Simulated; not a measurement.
# PdZr2, a composed functional: a self-consistent calculation at fixed positions

Program: an electronic-structure code (development build), plane waves with its own PAW datasets. The cell is a known structure type with other elements put in, then strained and with its atoms displaced. It was generated, and needn't be a real material.

## Input

Lengths are in Å, energies in eV and positions fractional. Keys for the starting density, mixing and convergence are left out.

```yaml
crystal:
  lattice:
    - [-0.002227, 3.166925, -1.3e-05]
    - [3.165544, -0.002227, -0.001023]
    - [1.5834, 1.58237, -5.375605]
  atoms:
    - { symbol: Pd, position: [0.981139, 0.985212, 0.011404] }
    - { symbol: Zr, position: [0.320859, 0.37987, 0.317846] }
    - { symbol: Zr, position: [0.635776, 0.625373, 0.666026] }
kpoints:
  mp_grid: { grid: [6, 6, 4], shift: [0.5, 0.5, 0.5] }
magnetization:
  spin_polarized: false
scf:
  occupations: { method: fermi_dirac }
  lower_state_search: "off"
hamiltonian:
  pseudopotentials: { kind: paw }
  xc: { exchange: { rpw86: 0.43, pbe: 0.57 }, correlation: lyp }
basis:
  ecutwfc: 420
```

## Result

- Free energy: -15387.9067 eV per cell, -5129.3022 eV per atom (its zero depends on the PAW datasets)
- Energy extrapolated to zero smearing: -15387.8667 eV per cell
- Valence electrons: 42
- k-points at the start of the run: 72
- Spin: not polarised

Electrons near each atom are the smooth valence density's integral over a sphere (radii in Å: Pd 1.40, Zr 1.40). The spheres may overlap, only waves up to 11 Å⁻¹ are summed, and the values aren't ionic charges.

| Atom | Electrons |
|---|---|
| Pd 1 | 17.54 |
| Zr 2 | 10.37 |
| Zr 3 | 10.30 |

Long-wave Fourier components of the smooth valence density, as the integral over the cell of the density times exp(-iG·r), in electrons:

| h k l | d, Å | Re | Im |
|---|---|---|---|
| 0 0 1 | 5.375 | 6.85 | -1.56 |
| 1 0 1 | 3.038 | 5.98 | -0.55 |
| 1 0 0 | 3.038 | 5.16 | 0.49 |
| 0 1 1 | 3.037 | 8.31 | 0.14 |
| 0 1 0 | 3.036 | 3.10 | 1.24 |
| 0 0 2 | 2.688 | 4.61 | -2.13 |
| 0 1 2 | 2.373 | 17.7 | 0.25 |
| 1 0 2 | 2.373 | 17.6 | 1.79 |
| 1 0 -1 | 2.373 | 17.6 | 2.48 |
| 0 1 -1 | 2.372 | 17.3 | 0.97 |
| 1 -1 0 | 2.240 | 16.2 | 1.38 |
| 1 1 1 | 2.237 | 15.9 | 2.46 |
| 1 -1 -1 | 2.068 | 3.48 | 0.31 |
| 1 -1 1 | 2.068 | 6.10 | -0.70 |

This state isn't known to be the ground state.
